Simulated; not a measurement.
# Sn8Sb8As, a composed functional: a self-consistent calculation at fixed positions

Program: an electronic-structure code (development build), plane waves with its own PAW datasets. The cell is a crystal's, with a point defect. It was generated, and needn't be a real material.

## Input

Lengths are in Å, energies in eV and positions fractional. Keys for the starting density, mixing and convergence are left out.

```yaml
crystal:
  lattice:
    - [6.064247, 0.058928, -0.002942]
    - [0.249097, 12.117046, 0.028073]
    - [0.063312, 0.079551, 6.121766]
  atoms:
    - { symbol: Sn, position: [0.000236, 0.999145, 0.989839] }
    - { symbol: Sn, position: [0.007419, 0.496355, 0.008617] }
    - { symbol: Sn, position: [0.507332, 0.247104, 0.998716] }
    - { symbol: Sn, position: [0.498247, 0.756112, 0.008964] }
    - { symbol: Sn, position: [0.001886, 0.255968, 0.513522] }
    - { symbol: Sn, position: [0.002981, 0.750086, 0.501721] }
    - { symbol: Sn, position: [0.510464, 0.0016, 0.491918] }
    - { symbol: Sn, position: [0.502269, 0.503909, 0.501322] }
    - { symbol: Sb, position: [0.492759, 0.250981, 0.486735] }
    - { symbol: Sb, position: [0.495609, 0.751752, 0.506448] }
    - { symbol: Sb, position: [0.005399, 0.000324, 0.496384] }
    - { symbol: Sb, position: [0.982462, 0.496609, 0.498428] }
    - { symbol: Sb, position: [0.500883, 0.999288, 0.991926] }
    - { symbol: Sb, position: [0.519359, 0.501229, 0.007545] }
    - { symbol: Sb, position: [0.981764, 0.250454, 0.000819] }
    - { symbol: Sb, position: [0.991855, 0.754733, 0.011633] }
    - { symbol: As, position: [0.256767, 0.35379, 0.217351] }
kpoints:
  mp_grid: { grid: [3, 2, 3], shift: [0.5, 0.0, 0.5] }
magnetization:
  spin_polarized: false
scf:
  occupations: { method: fermi_dirac, width: 0.0233 }
  lower_state_search: "off"
hamiltonian:
  pseudopotentials: { kind: paw }
  xc: { exchange: r2scan, correlation: pbesol }
basis:
  ecutwfc: 500
```

## Result

- Free energy: -105313.8103 eV per cell, -6194.9300 eV per atom (its zero depends on the PAW datasets)
- Energy extrapolated to zero smearing: -105313.8051 eV per cell
- Valence electrons: 247
- k-points at the start of the run: 10
- Spin: not polarised

Electrons near each atom are the smooth valence density's integral over a sphere (radii in Å: Sn 1.40, Sb 1.40, As 1.40). The spheres may overlap, only waves up to 11 Å⁻¹ are summed, and the values aren't ionic charges.

| Atom | Electrons |
|---|---|
| Sn 1 | 12.15 |
| Sn 2 | 12.26 |
| Sn 3 | 12.40 |
| Sn 4 | 12.15 |
| Sn 5 | 12.26 |
| Sn 6 | 12.14 |
| Sn 7 | 12.14 |
| Sn 8 | 12.20 |
| Sb 9 | 13.25 |
| Sb 10 | 13.12 |
| Sb 11 | 13.11 |
| Sb 12 | 13.17 |
| Sb 13 | 13.13 |
| Sb 14 | 13.17 |
| Sb 15 | 13.26 |
| Sb 16 | 13.12 |
| As 17 | 14.73 |

Long-wave Fourier components of the smooth valence density, as its integral over the cell times exp(-iG·r), in electrons:

| h k l | d, Å | Re | Im |
|---|---|---|---|
| 0 1 0 | 12.113 | -8.09 | -11.7 |
| 0 0 1 | 6.122 | 2.71 | -14.8 |
| 1 0 0 | 6.061 | -0.60 | -9.07 |
| 0 2 0 | 6.056 | -3.40 | 15.8 |
| 0 1 1 | 5.497 | -9.50 | 7.22 |
| 1 1 0 | 5.487 | -9.48 | 5.48 |
| 0 1 -1 | 5.430 | 8.99 | -11.5 |
| 1 -1 0 | 5.356 | 8.52 | 6.07 |
| 1 2 0 | 4.350 | 11.9 | 6.75 |
| 0 2 1 | 4.338 | 10.7 | 6.47 |
| 1 0 1 | 4.328 | -11.8 | 1.89 |
| 1 0 -1 | 4.287 | 11.5 | -1.56 |
| 0 2 -1 | 4.273 | -12.1 | -0.16 |
| 1 -2 0 | 4.221 | -11.3 | 2.64 |

This state isn't known to be the ground state.
